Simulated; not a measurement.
# F6La2, a composed functional: a self-consistent calculation at fixed positions

Program: an electronic-structure code (development build), plane waves with its own PAW datasets. The cell is disordered. It was generated, and needn't be a real material.

## Input

Lengths are in Å, energies in eV and positions fractional. Keys for the starting density, mixing and convergence are left out.

```yaml
crystal:
  lattice:
    - [5.191769, 0.634876, -0.280684]
    - [-1.055026, 4.045214, -0.33497]
    - [-0.306634, 0.194556, 4.509466]
  atoms:
    - { symbol: F, position: [0.393833, 0.393452, 0.444071] }
    - { symbol: F, position: [0.350482, 0.159733, 0.165917] }
    - { symbol: F, position: [0.522381, 0.112052, 0.663157] }
    - { symbol: F, position: [0.641241, 0.617484, 0.746316] }
    - { symbol: La, position: [0.180379, 0.677141, 0.816461] }
    - { symbol: La, position: [0.742486, 0.883807, 0.264563] }
    - { symbol: F, position: [0.154293, 0.167481, 0.52169] }
    - { symbol: F, position: [0.873914, 0.17182, 0.753937] }
kpoints:
  mp_grid: { grid: [4, 4, 4], shift: [0.5, 0.5, 0.5] }
magnetization:
  spin_polarized: false
scf:
  occupations: { method: gaussian, width: 0.0114 }
  lower_state_search: "off"
hamiltonian:
  pseudopotentials: { kind: paw }
  xc: { exchange: r2scan, correlation: pbe }
basis:
  ecutwfc: 500
```

## Result

- Free energy: -17381.6920 eV per cell, -2172.7115 eV per atom (its zero depends on the PAW datasets)
- Energy extrapolated to zero smearing: -17381.6920 eV per cell
- Valence electrons: 64
- k-points at the start of the run: 32
- Spin: not polarised

Electrons near each atom are the smooth valence density's integral over a sphere (radii in Å: F 0.96, La 1.40). The spheres may overlap, only waves up to 11 Å⁻¹ are summed, and the values aren't ionic charges.

| Atom | Electrons |
|---|---|
| F 1 | 6.97 |
| F 2 | 6.86 |
| F 3 | 6.85 |
| F 4 | 6.80 |
| La 5 | 8.18 |
| La 6 | 8.16 |
| F 7 | 6.93 |
| F 8 | 6.83 |

Long-wave Fourier components of the smooth valence density, as its integral over the cell times exp(-iG·r), in electrons:

| h k l | d, Å | Re | Im |
|---|---|---|---|
| 1 0 0 | 5.158 | -8.61 | -3.36 |
| 0 0 1 | 4.491 | -10.2 | 11.1 |
| 0 1 0 | 4.157 | 6.70 | -10.2 |
| 1 0 -1 | 3.606 | 8.33 | 0.26 |
| 1 -1 0 | 3.467 | 11.1 | 0.68 |
| 1 0 1 | 3.203 | -2.56 | 5.56 |
| 0 1 -1 | 3.107 | 0.71 | 11.9 |
| 1 1 0 | 3.047 | -5.58 | 3.71 |
| 0 1 1 | 2.997 | -1.05 | 5.16 |
| 1 -1 -1 | 2.813 | -5.24 | 6.82 |
| 1 -1 1 | 2.681 | -11.8 | -9.61 |
| 1 1 -1 | 2.643 | -4.70 | -10.3 |
| 2 0 0 | 2.579 | -3.20 | 1.01 |
| 1 1 1 | 2.415 | 6.56 | 7.22 |

This state isn't known to be the ground state.
